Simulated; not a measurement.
# Li2Al2Ag4Hg4Cu2Hf2, PBE: a self-consistent calculation at fixed positions

Program: an electronic-structure code (development build), plane waves with its own PAW datasets. The cell is a stack of two films. It was generated, and needn't be a real material.

## Input

Lengths are in Å, energies in eV and positions fractional. Keys for the starting density, mixing and convergence are left out.

```yaml
crystal:
  lattice:
    - [4.787236, 0.000876, 0.015932]
    - [0.000876, 4.817461, -0.061456]
    - [0.048177, -0.185837, 14.444498]
  atoms:
    - { symbol: Li, position: [0.081522, 0.735691, 0.051177] }
    - { symbol: Li, position: [0.628328, 0.278837, 0.255644] }
    - { symbol: Al, position: [0.524245, 0.361679, 0.050561] }
    - { symbol: Al, position: [0.087366, 0.862219, 0.248502] }
    - { symbol: Ag, position: [0.504804, 0.859471, 0.164655] }
    - { symbol: Ag, position: [0.117175, 0.334888, 0.355125] }
    - { symbol: Ag, position: [0.053194, 0.354639, 0.144964] }
    - { symbol: Ag, position: [0.558106, 0.858282, 0.338948] }
    - { symbol: Hg, position: [0.291712, 0.5493, 0.500571] }
    - { symbol: Hg, position: [0.770996, 0.043518, 0.753217] }
    - { symbol: Hg, position: [0.276655, 0.135619, 0.637277] }
    - { symbol: Hg, position: [0.756256, 0.613517, 0.898286] }
    - { symbol: Cu, position: [0.792459, 0.129972, 0.49467] }
    - { symbol: Cu, position: [0.291146, 0.577371, 0.744072] }
    - { symbol: Hf, position: [0.719216, 0.601624, 0.644661] }
    - { symbol: Hf, position: [0.349356, 0.015634, 0.92168] }
kpoints:
  mp_grid: { grid: [4, 4, 2], shift: [0.5, 0.5, 0.5] }
magnetization:
  spin_polarized: false
scf:
  occupations: { method: fermi_dirac }
  lower_state_search: "off"
hamiltonian:
  pseudopotentials: { kind: paw }
  xc: pbe
basis:
  ecutwfc: 420
```

## Result

- Free energy: -131788.2854 eV per cell, -8236.7678 eV per atom (its zero depends on the PAW datasets)
- Energy extrapolated to zero smearing: -131788.1535 eV per cell
- Valence electrons: 258
- k-points at the start of the run: 16
- Spin: not polarised

Electrons near each atom are the smooth valence density's integral over a sphere (radii in Å: Li 1.40, Al 1.40, Ag 1.40, Hg 1.40, Cu 1.40, Hf 1.40). The spheres may overlap, only waves up to 11 Å⁻¹ are summed, and the values aren't ionic charges.

| Atom | Electrons |
|---|---|
| Li 1 | 3.01 |
| Li 2 | 2.96 |
| Al 3 | 2.08 |
| Al 4 | 2.13 |
| Ag 5 | 18.22 |
| Ag 6 | 18.12 |
| Ag 7 | 18.10 |
| Ag 8 | 18.12 |
| Hg 9 | 18.67 |
| Hg 10 | 18.69 |
| Hg 11 | 18.62 |
| Hg 12 | 18.61 |
| Cu 13 | 18.13 |
| Cu 14 | 18.40 |
| Hf 15 | 23.83 |
| Hf 16 | 23.75 |

Long-wave Fourier components of the smooth valence density, as its integral over the cell times exp(-iG·r), in electrons:

| h k l | d, Å | Re | Im |
|---|---|---|---|
| 0 0 1 | 14.441 | -23.8 | 27.6 |
| 0 0 2 | 7.220 | -15.8 | -5.79 |
| 0 1 0 | 4.816 | 1.01 | 3.69 |
| 0 0 3 | 4.814 | 0.36 | 5.21 |
| 1 0 0 | 4.787 | -24.7 | -5.56 |
| 0 1 -1 | 4.604 | 25.6 | 21.0 |
| 1 0 1 | 4.553 | -15.6 | -12.8 |
| 1 0 -1 | 4.535 | 7.69 | 3.10 |
| 0 1 1 | 4.534 | 4.39 | 9.44 |
| 0 1 -2 | 4.055 | 5.19 | -28.7 |
| 1 0 2 | 4.002 | 6.02 | -11.4 |
| 1 0 -2 | 3.978 | 5.04 | -0.94 |
| 0 1 2 | 3.960 | -3.13 | 3.84 |
| 0 0 4 | 3.610 | -27.7 | 40.0 |

This state isn't known to be the ground state.
